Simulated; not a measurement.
# C3N2H10, a composed functional: a self-consistent calculation at fixed positions

Program: an electronic-structure code (development build), plane waves with its own PAW datasets. The system is an isolated atom, molecule or cluster in a periodic box.

## Input

Lengths are in Å, energies in eV and positions fractional. Keys for the starting density, mixing and convergence are left out.

```yaml
crystal:
  lattice:
    - [14.282665, 0.0, 0.0]
    - [0.0, 15.508273, 0.0]
    - [0.0, 0.0, 13.789842]
  atoms:
    - { symbol: C, position: [0.432296323, 0.58930654, 0.466641874] }
    - { symbol: "N", position: [0.525214746, 0.553739786, 0.460510849] }
    - { symbol: C, position: [0.544156776, 0.537323832, 0.568371583] }
    - { symbol: "N", position: [0.533691741, 0.484063336, 0.408662631] }
    - { symbol: C, position: [0.481893965, 0.407766899, 0.451269899] }
    - { symbol: H, position: [0.39769496, 0.57563368, 0.394609248] }
    - { symbol: H, position: [0.380993247, 0.542861295, 0.514148483] }
    - { symbol: H, position: [0.43074242, 0.649116378, 0.488059486] }
    - { symbol: H, position: [0.555360352, 0.602948759, 0.602538708] }
    - { symbol: H, position: [0.619006753, 0.508165031, 0.569997238] }
    - { symbol: H, position: [0.498107914, 0.497305351, 0.605390752] }
    - { symbol: H, position: [0.611725416, 0.467648386, 0.415795225] }
    - { symbol: H, position: [0.486622377, 0.350883622, 0.395463553] }
    - { symbol: H, position: [0.511542633, 0.382599358, 0.519940029] }
    - { symbol: H, position: [0.414158851, 0.426447694, 0.470589281] }
kpoints:
  mp_grid: { grid: [1, 1, 1], shift: [0.0, 0.0, 0.0] }
magnetization:
  spin_polarized: false
scf:
  occupations: { method: fixed }
  lower_state_search: "off"
hamiltonian:
  pseudopotentials: { kind: paw }
  xc:
    exchange: { pbe: { weight: 1.0, kappa: 0.679, mu: 0.2706 } }
    correlation: lda
basis:
  ecutwfc: 420
```

## Result

- Free energy: -1724.3581 eV per cell, -114.9572 eV per atom (its zero depends on the PAW datasets)
- Valence electrons: 32
- k-points at the start of the run: 1
- Spin: not polarised

Electrons near each atom are the smooth valence density's integral over a sphere (radii in Å: C 1.06, N 1.02, H 0.66). The spheres may overlap, only waves up to 11 Å⁻¹ are summed, and the values aren't ionic charges.

| Atom | Electrons |
|---|---|
| C 1 | 4.74 |
| N 2 | 5.76 |
| C 3 | 4.56 |
| N 4 | 5.60 |
| C 5 | 4.59 |
| H 6 | 0.85 |
| H 7 | 0.78 |
| H 8 | 1.05 |
| H 9 | 0.84 |
| H 10 | 0.82 |
| H 11 | 0.96 |
| H 12 | 0.79 |
| H 13 | 0.80 |
| H 14 | 0.88 |
| H 15 | 0.95 |

Long-wave Fourier components of the smooth valence density, as its integral over the cell times exp(-iG·r), in electrons:

| h k l | d, Å | Re | Im |
|---|---|---|---|
| 0 1 0 | 15.508 | -28.3 | 2.09 |
| 1 0 0 | 14.283 | -29.4 | 0.28 |
| 0 0 1 | 13.790 | -28.6 | -4.47 |
| 1 1 0 | 10.506 | 26.5 | -2.39 |
| 1 -1 0 | 10.506 | 25.4 | 0.91 |
| 0 1 1 | 10.305 | 24.2 | 1.81 |
| 0 1 -1 | 10.305 | 26.2 | -5.85 |
| 1 0 1 | 9.921 | 25.5 | 4.22 |
| 1 0 -1 | 9.921 | 27.0 | -4.19 |
| 1 1 1 | 8.357 | -22.1 | -2.00 |
| 1 1 -1 | 8.357 | -25.3 | 6.09 |
| 1 -1 1 | 8.357 | -23.0 | -4.36 |
| 1 -1 -1 | 8.357 | -22.1 | 1.98 |
| 0 2 0 | 7.754 | 19.0 | -3.89 |

This state isn't known to be the ground state.
